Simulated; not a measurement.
# Cl6Cs2Mn, r2SCAN with spin-orbit coupling: a self-consistent calculation at fixed positions

Program: an electronic-structure code (development build), plane waves with its own PAW datasets. The cell is a known structure type with other elements put in, then strained and with its atoms displaced. It was generated, and needn't be a real material.

## Input

Lengths are in Å, energies in eV and positions fractional. Keys for the starting density, mixing and convergence are left out.

```yaml
crystal:
  lattice:
    - [-0.022771, 4.825739, 4.841639]
    - [4.793118, 0.00968, 4.809188]
    - [4.834134, 4.834305, -0.031337]
  atoms:
    - { symbol: Cl, position: [0.755284, 0.263495, 0.220932] }
    - { symbol: Cl, position: [0.238604, 0.785044, 0.23914] }
    - { symbol: Cl, position: [0.211635, 0.785157, 0.763377] }
    - { symbol: Cl, position: [0.772603, 0.214422, 0.765349] }
    - { symbol: Cl, position: [0.231452, 0.235682, 0.76025] }
    - { symbol: Cl, position: [0.773652, 0.776227, 0.218889] }
    - { symbol: Cs, position: [0.258178, 0.24432, 0.248194] }
    - { symbol: Cs, position: [0.737035, 0.761158, 0.763234] }
    - { symbol: Mn, position: [0.015703, 0.986468, 0.013995] }
kpoints:
  mp_grid: { grid: [3, 3, 3], shift: [0.5, 0.5, 0.5] }
magnetization:
  noncollinear: true
  spin_orbit: true
scf:
  occupations: { method: fermi_dirac }
hamiltonian:
  pseudopotentials: { kind: paw_fr }
  xc: r2scan
basis:
  ecutwfc: 500
```

## Result

- Free energy: -21760.6690 eV per cell, -2417.8521 eV per atom (its zero depends on the PAW datasets)
- Energy extrapolated to zero smearing: -21760.4785 eV per cell
- Valence electrons: 75
- k-points at the start of the run: 14
- Spin: spinor wavefunctions, with every site's spin moment under 0.01 μB

Electrons near each atom are the smooth valence density's integral over a sphere (radii in Å: Cl 1.28, Cs 1.40, Mn 1.40). The spheres may overlap, only waves up to 11 Å⁻¹ are summed, and the values aren't ionic charges.

| Atom | Electrons |
|---|---|
| Cl 1 | 6.22 |
| Cl 2 | 6.27 |
| Cl 3 | 6.27 |
| Cl 4 | 6.24 |
| Cl 5 | 6.25 |
| Cl 6 | 6.27 |
| Cs 7 | 6.72 |
| Cs 8 | 6.72 |
| Mn 9 | 14.95 |

Long-wave Fourier components of the smooth valence density, as its integral over the cell times exp(-iG·r), in electrons:

| h k l | d, Å | Re | Im |
|---|---|---|---|
| 0 0 1 | 5.609 | 17.7 | -0.93 |
| 1 0 0 | 5.596 | 16.5 | -1.10 |
| 1 1 1 | 5.561 | 14.5 | -1.24 |
| 0 1 0 | 5.546 | 18.5 | 0.79 |
| 1 1 0 | 4.841 | 12.3 | -0.47 |
| 1 0 1 | 4.825 | 11.9 | 0.56 |
| 0 1 1 | 4.825 | 12.2 | 1.83 |
| 1 0 -1 | 3.440 | 10.9 | 0.31 |
| 1 1 2 | 3.418 | 10.1 | -1.90 |
| 2 1 1 | 3.418 | 10.2 | -0.82 |
| 0 1 -1 | 3.417 | 10.6 | 1.11 |
| 1 -1 0 | 3.405 | 10.8 | -3.38 |
| 1 2 1 | 3.395 | 10.3 | 0.50 |
| 1 1 -1 | 2.929 | 9.82 | 0.90 |

A later search on this cell and these settings reached a state 263 meV per atom lower, so the state above isn't the ground state.
